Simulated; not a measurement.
# Mn4Mg4Sr4, a composed functional: a self-consistent calculation at fixed positions

Program: an electronic-structure code (development build), plane waves with its own PAW datasets. The cell is a known structure type with other elements put in, at an estimated volume. It was generated, and needn't be a real material.

## Input

Lengths are in Å, energies in eV and positions fractional. Keys for the starting density, mixing and convergence are left out.

```yaml
crystal:
  lattice:
    - [7.615344, 0.0, 0.0]
    - [0.0, 4.429929, 0.0]
    - [0.0, 0.0, 8.879696]
  atoms:
    - { symbol: Mn, position: [0.03129, 0.25, 0.67482] }
    - { symbol: Mn, position: [0.46871, 0.75, 0.17482] }
    - { symbol: Mn, position: [0.53129, 0.25, 0.82518] }
    - { symbol: Mn, position: [0.96871, 0.75, 0.32518] }
    - { symbol: Mg, position: [0.1393, 0.25, 0.0612] }
    - { symbol: Mg, position: [0.3607, 0.75, 0.5612] }
    - { symbol: Mg, position: [0.6393, 0.25, 0.4388] }
    - { symbol: Mg, position: [0.8607, 0.75, 0.9388] }
    - { symbol: Sr, position: [0.26713, 0.25, 0.37288] }
    - { symbol: Sr, position: [0.23287, 0.75, 0.87288] }
    - { symbol: Sr, position: [0.76713, 0.25, 0.12712] }
    - { symbol: Sr, position: [0.73287, 0.75, 0.62712] }
kpoints:
  mp_grid: { grid: [3, 4, 2], shift: [0.0, 0.0, 0.5] }
magnetization:
  spin_polarized: false
scf:
  occupations: { method: fermi_dirac, width: 0.0241 }
  lower_state_search: "off"
hamiltonian:
  pseudopotentials: { kind: paw }
  xc: { exchange: r2scan, correlation: pbesol }
basis:
  ecutwfc: 500
```

## Result

- Free energy: -37569.3906 eV per cell, -3130.7825 eV per atom (its zero depends on the PAW datasets)
- Energy extrapolated to zero smearing: -37569.3798 eV per cell
- Valence electrons: 140
- k-points at the start of the run: 6
- Spin: not polarised

Electrons near each atom are the smooth valence density's integral over a sphere (radii in Å: Mn 1.40, Mg 1.40, Sr 1.40). The spheres may overlap, only waves up to 11 Å⁻¹ are summed, and the values aren't ionic charges.

| Atom | Electrons |
|---|---|
| Mn 1 | 13.93 |
| Mn 2 | 13.93 |
| Mn 3 | 13.93 |
| Mn 4 | 13.93 |
| Mg 5 | 8.95 |
| Mg 6 | 8.95 |
| Mg 7 | 8.95 |
| Mg 8 | 8.95 |
| Sr 9 | 8.21 |
| Sr 10 | 8.21 |
| Sr 11 | 8.21 |
| Sr 12 | 8.21 |

Long-wave Fourier components of the smooth valence density, as its integral over the cell times exp(-iG·r), in electrons:

| h k l | d, Å | Re | Im |
|---|---|---|---|
| 1 0 1 | 5.781 | -0.61 | 0.00 |
| 1 0 -1 | 5.781 | -0.61 | 0.00 |
| 0 0 2 | 4.440 | -6.51 | 0.00 |
| 0 1 1 | 3.964 | 13.5 | 0.00 |
| 0 1 -1 | 3.964 | -13.5 | 0.00 |
| 1 0 2 | 3.836 | -0.66 | 0.00 |
| 1 0 -2 | 3.836 | 0.66 | 0.00 |
| 2 0 0 | 3.808 | 15.2 | 0.00 |
| 1 1 1 | 3.516 | -2.39 | 0.00 |
| 1 1 -1 | 3.516 | -2.39 | 0.00 |
| 1 -1 1 | 3.516 | 2.39 | 0.00 |
| 1 -1 -1 | 3.516 | 2.39 | 0.00 |
| 2 0 1 | 3.499 | 7.68 | 0.00 |
| 2 0 -1 | 3.499 | -7.68 | 0.00 |

This state isn't known to be the ground state.
